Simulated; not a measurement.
# Cu2Ge2Ce2, a composed functional: a self-consistent calculation at fixed positions

Program: an electronic-structure code (development build), plane waves with its own PAW datasets. The cell matches entry 1528231 of the Crystallography Open Database, at 0.973 times its volume per atom.

## Input

Lengths are in Å, energies in eV and positions fractional. Keys for the starting density, mixing and convergence are left out.

```yaml
crystal:
  lattice:
    - [4.272293, 0.0, 0.0]
    - [-2.136147, 3.699919, 0.0]
    - [0.0, 0.0, 7.861773]
  atoms:
    - { symbol: Cu, position: [0.3333, 0.6667, 0.25] }
    - { symbol: Cu, position: [0.6666, 0.3333, 0.75] }
    - { symbol: Ge, position: [0.3333, 0.6667, 0.75] }
    - { symbol: Ge, position: [0.6666, 0.3333, 0.25] }
    - { symbol: Ce, position: [0.0, 0.0, 0.0] }
    - { symbol: Ce, position: [0.0, 0.0, 0.5] }
kpoints:
  mp_grid: { grid: [5, 5, 3], shift: [0.0, 0.0, 0.5] }
magnetization:
  spin_polarized: false
scf:
  occupations: { method: fermi_dirac, width: 0.0152 }
  lower_state_search: standard
hamiltonian:
  pseudopotentials: { kind: paw }
  xc: { exchange: r2scan, correlation: pbe }
basis:
  ecutwfc: 500
```

## Result

- Free energy: -35047.2801 eV per cell, -5841.2133 eV per atom (its zero depends on the PAW datasets)
- Energy extrapolated to zero smearing: -35047.2727 eV per cell
- Valence electrons: 90
- k-points at the start of the run: 18
- Spin: not polarised

Electrons near each atom are the smooth valence density's integral over a sphere (radii in Å: Cu 1.40, Ge 1.40, Ce 1.40). The spheres may overlap, only waves up to 11 Å⁻¹ are summed, and the values aren't ionic charges.

| Atom | Electrons |
|---|---|
| Cu 1 | 18.66 |
| Cu 2 | 18.66 |
| Ge 3 | 13.17 |
| Ge 4 | 13.17 |
| Ce 5 | 9.32 |
| Ce 6 | 9.32 |

Long-wave Fourier components of the smooth valence density, as its integral over the cell times exp(-iG·r), in electrons:

| h k l | d, Å | Re | Im |
|---|---|---|---|
| 0 0 2 | 3.931 | -41.4 | 0.00 |
| 0 1 0 | 3.700 | -14.5 | 0.00 |
| 1 0 0 | 3.700 | -14.6 | -0.01 |
| 1 -1 0 | 3.700 | -14.6 | -0.01 |
| 0 1 1 | 3.348 | 8.51 | 0.00 |
| 0 1 -1 | 3.348 | -8.51 | 0.00 |
| 1 0 1 | 3.348 | -8.51 | 0.00 |
| 1 0 -1 | 3.348 | 8.51 | 0.00 |
| 1 -1 1 | 3.348 | 8.51 | 0.00 |
| 1 -1 -1 | 3.348 | -8.51 | 0.00 |
| 0 1 2 | 2.694 | 30.2 | 0.00 |
| 0 1 -2 | 2.694 | 30.2 | 0.00 |
| 1 0 2 | 2.694 | 30.2 | 0.01 |
| 1 0 -2 | 2.694 | 30.2 | 0.01 |

This state isn't known to be the ground state.
